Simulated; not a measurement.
# As4Te6, a composed functional: a self-consistent calculation at fixed positions

Program: an electronic-structure code (development build), plane waves with its own PAW datasets. The cell is strained, with displaced atoms. It was generated, and needn't be a real material.

## Input

Lengths are in Å, energies in eV and positions fractional. Keys for the starting density, mixing and convergence are left out.

```yaml
crystal:
  lattice:
    - [-0.012258, 4.062434, -0.001485]
    - [7.24607, -2.053108, -0.043117]
    - [0.948933, 0.000955, -9.981852]
  atoms:
    - { symbol: As, position: [0.327802, 0.429414, 0.853674] }
    - { symbol: As, position: [0.657538, 0.57594, 0.185287] }
    - { symbol: As, position: [0.567733, 0.246438, 0.526693] }
    - { symbol: As, position: [0.331027, 0.765169, 0.401369] }
    - { symbol: Te, position: [0.0323, 0.052224, 0.731039] }
    - { symbol: Te, position: [0.943737, 0.931155, 0.307778] }
    - { symbol: Te, position: [0.770374, 0.582422, 0.67021] }
    - { symbol: Te, position: [0.339823, 0.401369, 0.343114] }
    - { symbol: Te, position: [0.335677, 0.774758, 0.004845] }
    - { symbol: Te, position: [0.559791, 0.227761, 0.998706] }
kpoints:
  mp_grid: { grid: [5, 3, 2], shift: [0.0, 0.5, 0.5] }
magnetization:
  spin_polarized: false
scf:
  occupations: { method: fermi_dirac, width: 0.0504 }
  lower_state_search: "off"
hamiltonian:
  pseudopotentials: { kind: paw }
  xc: { exchange: r2scan, correlation: pbe }
basis:
  ecutwfc: 500
```

## Result

- Free energy: -61415.6947 eV per cell, -6141.5695 eV per atom (its zero depends on the PAW datasets)
- Energy extrapolated to zero smearing: -61415.6698 eV per cell
- Valence electrons: 156
- k-points at the start of the run: 15
- Spin: not polarised

Electrons near each atom are the smooth valence density's integral over a sphere (radii in Å: As 1.40, Te 1.40). The spheres may overlap, only waves up to 11 Å⁻¹ are summed, and the values aren't ionic charges.

| Atom | Electrons |
|---|---|
| As 1 | 14.05 |
| As 2 | 14.32 |
| As 3 | 13.90 |
| As 4 | 14.09 |
| Te 5 | 13.89 |
| Te 6 | 14.16 |
| Te 7 | 14.03 |
| Te 8 | 14.53 |
| Te 9 | 13.93 |
| Te 10 | 14.12 |

Long-wave Fourier components of the smooth valence density, as its integral over the cell times exp(-iG·r), in electrons:

| h k l | d, Å | Re | Im |
|---|---|---|---|
| 0 0 1 | 9.976 | -3.93 | -6.40 |
| 0 1 0 | 7.203 | -16.4 | 0.50 |
| 0 1 1 | 6.141 | 14.5 | 1.52 |
| 0 1 -1 | 5.579 | -20.8 | 0.12 |
| 0 0 2 | 4.988 | -4.17 | 16.5 |
| 0 1 2 | 4.309 | 6.50 | -7.86 |
| 0 1 -2 | 3.920 | 2.93 | -12.3 |
| 1 -1 0 | 3.916 | 24.9 | -15.8 |
| 1 0 0 | 3.904 | -27.0 | -8.11 |
| 1 -1 -1 | 3.679 | -9.85 | 6.06 |
| 1 0 1 | 3.670 | -10.8 | 4.74 |
| 1 -1 1 | 3.613 | -1.46 | 4.62 |
| 0 2 0 | 3.602 | -4.79 | 3.99 |
| 1 0 -1 | 3.601 | -7.26 | -15.3 |

This state isn't known to be the ground state.
